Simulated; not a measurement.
# Cr2O4, PBE +U: a self-consistent calculation at fixed positions

Program: an electronic-structure code (development build), plane waves with its own PAW datasets. The cell is a known structure type with other elements put in, at an estimated volume. It was generated, and needn't be a real material.

## Input

Lengths are in Å, energies in eV and positions fractional. Keys for the starting density, mixing and convergence are left out.

```yaml
crystal:
  lattice:
    - [4.42166989, 0.0, 0.0]
    - [0.0, 4.42166989, 0.0]
    - [0.0, 0.0, 2.90659212]
  atoms:
    - { symbol: Cr, position: [0.0, 0.0, 0.0], spin: 2.0 }
    - { symbol: Cr, position: [0.5, 0.5, 0.5], spin: 2.0 }
    - { symbol: O, position: [0.304, 0.304, 0.0] }
    - { symbol: O, position: [0.696, 0.696, 0.0] }
    - { symbol: O, position: [0.804, 0.196, 0.5] }
    - { symbol: O, position: [0.196, 0.804, 0.5] }
kpoints:
  mp_grid: { grid: [4, 4, 6], shift: [0.5, 0.5, 0.5] }
magnetization:
  spin_polarized: true
scf:
  occupations: { method: gaussian, width: 0.0359 }
hamiltonian:
  pseudopotentials: { kind: paw }
  xc: pbe
  hubbard:
    projectors: all-electron-ortho-atomic
    sites: [{ species: Cr, l: d, u_eff: 2.59 }]
basis:
  ecutwfc: 420
```

## Result

- Free energy: -9022.4206 eV per cell, -1503.7368 eV per atom (its zero depends on the PAW datasets)
- Energy extrapolated to zero smearing: -9022.4197 eV per cell
- Valence electrons: 52
- k-points at the start of the run: 9
- Spin: collinear
- Total spin moment of the cell: about 4.0 μB

Electrons near each atom are the smooth valence density's integral over a sphere (radii in Å: Cr 1.40, O 0.95). The spheres may overlap, only waves up to 11 Å⁻¹ are summed, and the values aren't ionic charges. The spin moments are the program's own, from other spheres that don't overlap.

| Atom | Electrons | Spin moment, μB |
|---|---|---|
| Cr 1 | 14.73 | 1.92 |
| Cr 2 | 14.73 | 1.92 |
| O 3 | 5.75 | -0.17 |
| O 4 | 5.75 | -0.17 |
| O 5 | 5.75 | -0.17 |
| O 6 | 5.75 | -0.17 |

Long-wave Fourier components of the smooth valence density, as its integral over the cell times exp(-iG·r), in electrons:

| h k l | d, Å | Re | Im |
|---|---|---|---|
| 1 1 0 | 3.127 | 20.9 | 0.00 |
| 1 -1 0 | 3.127 | 20.9 | 0.00 |
| 0 1 1 | 2.429 | 10.7 | 0.00 |
| 0 1 -1 | 2.429 | 10.7 | 0.00 |
| 1 0 1 | 2.429 | 10.7 | 0.00 |
| 1 0 -1 | 2.429 | 10.7 | 0.00 |
| 0 2 0 | 2.211 | 3.93 | 0.00 |
| 2 0 0 | 2.211 | 3.93 | 0.00 |
| 1 1 1 | 2.129 | -11.7 | 0.00 |
| 1 1 -1 | 2.129 | -11.7 | 0.00 |
| 1 -1 1 | 2.129 | 11.7 | 0.00 |
| 1 -1 -1 | 2.129 | 11.7 | 0.00 |
| 1 2 0 | 1.977 | 7.09 | 0.00 |
| 1 -2 0 | 1.977 | -7.09 | 0.00 |

This state isn't known to be the ground state.
